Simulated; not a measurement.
# Ti4O4H4F4, r2SCAN: a self-consistent calculation at fixed positions

Program: an electronic-structure code (development build), plane waves with its own PAW datasets. The cell is a known structure type with other elements put in, then strained and with its atoms displaced. It was generated, and needn't be a real material.

## Input

Lengths are in Å, energies in eV and positions fractional. Keys for the starting density, mixing and convergence are left out.

```yaml
crystal:
  lattice:
    - [9.986987, 0.08356, -0.01456]
    - [0.025343, 3.157757, 0.048814]
    - [-0.006721, 0.074294, 4.752869]
  atoms:
    - { symbol: Ti, position: [0.130078, 0.755059, 0.504032] }
    - { symbol: Ti, position: [0.361361, 0.232237, 0.994288] }
    - { symbol: Ti, position: [0.627216, 0.742878, 0.970916] }
    - { symbol: Ti, position: [0.871334, 0.23458, 0.488476] }
    - { symbol: O, position: [0.450789, 0.726033, 0.77173] }
    - { symbol: O, position: [0.051073, 0.233579, 0.271362] }
    - { symbol: O, position: [0.957011, 0.762933, 0.725655] }
    - { symbol: O, position: [0.555666, 0.253116, 0.214239] }
    - { symbol: H, position: [0.92188, 0.746741, 0.929943] }
    - { symbol: H, position: [0.579481, 0.246272, 0.420995] }
    - { symbol: H, position: [0.426372, 0.767614, 0.586143] }
    - { symbol: H, position: [0.073791, 0.247851, 0.100209] }
    - { symbol: F, position: [0.197644, 0.237988, 0.751256] }
    - { symbol: F, position: [0.284954, 0.748013, 0.254863] }
    - { symbol: F, position: [0.701689, 0.251127, 0.73763] }
    - { symbol: F, position: [0.786584, 0.748123, 0.263582] }
kpoints:
  mp_grid: { grid: [2, 6, 4], shift: [0.5, 0.5, 0.0] }
magnetization:
  spin_polarized: false
scf:
  occupations: { method: fermi_dirac }
  lower_state_search: "off"
hamiltonian:
  pseudopotentials: { kind: paw }
  xc: r2scan
basis:
  ecutwfc: 500
```

## Result

- Free energy: -15603.3306 eV per cell, -975.2082 eV per atom (its zero depends on the PAW datasets)
- Energy extrapolated to zero smearing: -15603.1358 eV per cell
- Valence electrons: 104
- k-points at the start of the run: 24
- Spin: not polarised

Electrons near each atom are the smooth valence density's integral over a sphere (radii in Å: Ti 1.40, O 0.95, H 0.66, F 0.96). The spheres may overlap, only waves up to 11 Å⁻¹ are summed, and the values aren't ionic charges.

| Atom | Electrons |
|---|---|
| Ti 1 | 11.56 |
| Ti 2 | 11.26 |
| Ti 3 | 11.40 |
| Ti 4 | 11.34 |
| O 5 | 6.02 |
| O 6 | 6.09 |
| O 7 | 5.90 |
| O 8 | 5.90 |
| H 9 | 0.90 |
| H 10 | 0.95 |
| H 11 | 1.19 |
| H 12 | 1.44 |
| F 13 | 6.82 |
| F 14 | 6.81 |
| F 15 | 6.81 |
| F 16 | 6.80 |

Long-wave Fourier components of the smooth valence density, as its integral over the cell times exp(-iG·r), in electrons:

| h k l | d, Å | Re | Im |
|---|---|---|---|
| 1 0 0 | 9.986 | 0.74 | -0.58 |
| 2 0 0 | 4.993 | -5.28 | -2.94 |
| 0 0 1 | 4.751 | -0.93 | 1.57 |
| 1 0 -1 | 4.296 | -25.7 | 0.68 |
| 1 0 1 | 4.285 | -25.8 | -2.92 |
| 2 0 -1 | 3.447 | -1.15 | -1.73 |
| 2 0 1 | 3.436 | 2.05 | 1.27 |
| 3 0 0 | 3.329 | 1.01 | 1.13 |
| 0 1 0 | 3.156 | 1.89 | 0.02 |
| 1 1 0 | 3.024 | 2.14 | -1.35 |
| 1 -1 0 | 2.995 | 1.80 | -0.35 |
| 3 0 -1 | 2.730 | 19.0 | 0.68 |
| 3 0 1 | 2.722 | 20.2 | 3.00 |
| 2 1 0 | 2.688 | 4.82 | 1.08 |

This state isn't known to be the ground state.
